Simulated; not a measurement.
# Co, a composed functional: a self-consistent calculation at fixed positions

Program: an electronic-structure code (development build), plane waves with its own PAW datasets. The cell is a known structure type with other elements put in, then strained and with its atoms displaced. It was generated, and needn't be a real material.

## Input

Lengths are in Å, energies in eV and positions fractional. Keys for the starting density, mixing and convergence are left out.

```yaml
crystal:
  lattice:
    - [-0.000227, 1.722314, 1.718658]
    - [1.721802, -0.002423, 1.720854]
    - [1.719892, 1.7226, -0.000513]
  atoms:
    - { symbol: Co, position: [0.042601, 0.037805, 0.940721] }
kpoints:
  mp_grid: { grid: [9, 9, 9], shift: [0.5, 0.5, 0.5] }
magnetization:
  spin_polarized: false
scf:
  occupations: { method: gaussian, width: 0.0367 }
  lower_state_search: "off"
hamiltonian:
  pseudopotentials: { kind: paw }
  xc: { exchange: r2scan, correlation: pbe }
basis:
  ecutwfc: 500
```

## Result

- Free energy: -5130.4396 eV per cell, -5130.4396 eV per atom (its zero depends on the PAW datasets)
- Energy extrapolated to zero smearing: -5130.4389 eV per cell
- Valence electrons: 17
- k-points at the start of the run: 365
- Spin: not polarised

Electrons near each atom are the smooth valence density's integral over a sphere (radii in Å: Co 1.39). The spheres may overlap, only waves up to 11 Å⁻¹ are summed, and the values aren't ionic charges.

| Atom | Electrons |
|---|---|
| Co 1 | 17.40 |

Long-wave Fourier components of the smooth valence density, as its integral over the cell times exp(-iG·r), in electrons:

| h k l | d, Å | Re | Im |
|---|---|---|---|
| 0 1 0 | 1.990 | 9.22 | -2.23 |
| 0 0 1 | 1.987 | 8.82 | 3.45 |
| 1 0 0 | 1.987 | 9.13 | -2.50 |
| 1 1 1 | 1.987 | 9.39 | -1.25 |
| 1 0 1 | 1.724 | 8.24 | 0.87 |
| 0 1 1 | 1.721 | 8.20 | 1.11 |
| 1 1 0 | 1.720 | 7.23 | -4.00 |
| 1 -1 0 | 1.219 | 5.21 | -0.16 |
| 0 1 -1 | 1.218 | 4.27 | -2.98 |
| 1 2 1 | 1.217 | 4.85 | -1.88 |
| 1 1 2 | 1.217 | 5.05 | 1.24 |
| 2 1 1 | 1.217 | 4.79 | -2.03 |
| 1 0 -1 | 1.216 | 4.16 | -3.10 |
| 1 -1 1 | 1.040 | 3.60 | 1.28 |

This state isn't known to be the ground state.
